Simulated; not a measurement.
# TlMnF4, a composed functional: a self-consistent calculation at fixed positions

Program: an electronic-structure code (development build), plane waves with its own PAW datasets. The cell is a known structure type with other elements put in, at an estimated volume. It was generated, and needn't be a real material.

## Input

Lengths are in Å, energies in eV and positions fractional. Keys for the starting density, mixing and convergence are left out.

```yaml
crystal:
  lattice:
    - [3.70174962, 0.0, 0.0]
    - [0.0, 3.70174962, 0.0]
    - [0.0, 0.0, 6.5135493]
  atoms:
    - { symbol: Tl, position: [0.5, 0.5, 0.5] }
    - { symbol: Mn, position: [0.0, 0.0, 0.0] }
    - { symbol: F, position: [0.5, 0.0, 0.0] }
    - { symbol: F, position: [0.0, 0.5, 0.0] }
    - { symbol: F, position: [0.0, 0.0, 0.2728] }
    - { symbol: F, position: [0.0, 0.0, 0.7272] }
kpoints:
  mp_grid: { grid: [5, 5, 3], shift: [0.5, 0.5, 0.5] }
magnetization:
  spin_polarized: false
scf:
  occupations: { method: fermi_dirac }
  lower_state_search: "off"
hamiltonian:
  pseudopotentials: { kind: paw }
  xc: { exchange: r2scan, correlation: pbe }
basis:
  ecutwfc: 500
```

## Result

- Free energy: -18600.5436 eV per cell, -3100.0906 eV per atom (its zero depends on the PAW datasets)
- Energy extrapolated to zero smearing: -18600.4358 eV per cell
- Valence electrons: 56
- k-points at the start of the run: 12
- Spin: not polarised

Electrons near each atom are the smooth valence density's integral over a sphere (radii in Å: Tl 1.40, Mn 1.40, F 0.96). The spheres may overlap, only waves up to 11 Å⁻¹ are summed, and the values aren't ionic charges.

| Atom | Electrons |
|---|---|
| Tl 1 | 11.07 |
| Mn 2 | 16.44 |
| F 3 | 6.83 |
| F 4 | 6.83 |
| F 5 | 6.78 |
| F 6 | 6.78 |

Long-wave Fourier components of the smooth valence density, as the integral over the cell of the density times exp(-iG·r), in electrons:

| h k l | d, Å | Re | Im |
|---|---|---|---|
| 0 0 1 | 6.513 | 14.0 | 0.00 |
| 0 1 0 | 3.702 | 15.1 | 0.00 |
| 1 0 0 | 3.702 | 15.1 | 0.00 |
| 0 0 2 | 3.257 | 18.6 | 0.00 |
| 0 1 1 | 3.218 | 16.4 | 0.00 |
| 0 1 -1 | 3.218 | 16.4 | 0.00 |
| 1 0 1 | 3.218 | 16.4 | 0.00 |
| 1 0 -1 | 3.218 | 16.4 | 0.00 |
| 1 1 0 | 2.618 | 15.4 | 0.00 |
| 1 -1 0 | 2.618 | 15.4 | 0.00 |
| 0 1 2 | 2.445 | -5.84 | 0.00 |
| 0 1 -2 | 2.445 | -5.84 | 0.00 |
| 1 0 2 | 2.445 | -5.84 | 0.00 |
| 1 0 -2 | 2.445 | -5.84 | 0.00 |

This state isn't known to be the ground state. Spin polarisation was switched off, and a magnetic state may lie much lower.
